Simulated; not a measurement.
# Si2Se2Zr2, a composed functional: a self-consistent calculation at fixed positions

Program: an electronic-structure code (development build), plane waves with its own PAW datasets. The cell is a known structure type with other elements put in, then strained and with its atoms displaced. It was generated, and needn't be a real material.

## Input

Lengths are in Å, energies in eV and positions fractional. Keys for the starting density, mixing and convergence are left out.

```yaml
crystal:
  lattice:
    - [3.79901, -0.134917, -0.064622]
    - [-0.134917, 3.612959, -0.064395]
    - [-0.148761, -0.148238, 8.088117]
  atoms:
    - { symbol: Si, position: [0.013344, 0.014876, 0.997013] }
    - { symbol: Si, position: [0.480228, 0.531354, 0.057646] }
    - { symbol: Se, position: [0.993394, 0.506114, 0.658458] }
    - { symbol: Se, position: [0.575421, 0.000538, 0.343402] }
    - { symbol: Zr, position: [0.955815, 0.470751, 0.230125] }
    - { symbol: Zr, position: [0.520756, 0.060082, 0.774403] }
kpoints:
  mp_grid: { grid: [5, 5, 3], shift: [0.0, 0.5, 0.0] }
magnetization:
  spin_polarized: false
scf:
  occupations: { method: fermi_dirac }
  lower_state_search: "off"
hamiltonian:
  pseudopotentials: { kind: paw }
  xc: { exchange: { rpw86: 0.27, b88: 0.73 }, correlation: pbe }
basis:
  ecutwfc: 420
```

## Result

- Free energy: -20666.4950 eV per cell, -3444.4158 eV per atom (its zero depends on the PAW datasets)
- Energy extrapolated to zero smearing: -20666.4555 eV per cell
- Valence electrons: 64
- k-points at the start of the run: 38
- Spin: not polarised

Electrons near each atom are the smooth valence density's integral over a sphere (radii in Å: Si 1.40, Se 1.40, Zr 1.40). The spheres may overlap, only waves up to 11 Å⁻¹ are summed, and the values aren't ionic charges.

| Atom | Electrons |
|---|---|
| Si 1 | 3.74 |
| Si 2 | 3.88 |
| Se 3 | 15.15 |
| Se 4 | 15.26 |
| Zr 5 | 10.68 |
| Zr 6 | 10.15 |

Long-wave Fourier components of the smooth valence density, as the integral over the cell of the density times exp(-iG·r), in electrons:

| h k l | d, Å | Re | Im |
|---|---|---|---|
| 0 0 1 | 8.080 | -6.95 | -1.11 |
| 0 0 2 | 4.040 | -21.7 | -0.74 |
| 1 0 0 | 3.789 | 1.26 | 8.91 |
| 0 1 0 | 3.604 | -0.44 | -3.43 |
| 1 0 -1 | 3.481 | -5.80 | -9.18 |
| 1 0 1 | 3.382 | 4.34 | 2.86 |
| 0 1 -1 | 3.339 | -0.79 | 5.56 |
| 0 1 1 | 3.246 | 0.95 | -7.00 |
| 1 0 -2 | 2.817 | 3.50 | 16.2 |
| 0 1 -2 | 2.742 | 0.02 | -19.7 |
| 1 0 2 | 2.714 | -4.25 | -24.3 |
| 1 -1 0 | 2.713 | -27.9 | 2.26 |
| 0 0 3 | 2.693 | 16.6 | -0.78 |
| 0 1 2 | 2.640 | 1.59 | 24.2 |

This state isn't known to be the ground state.
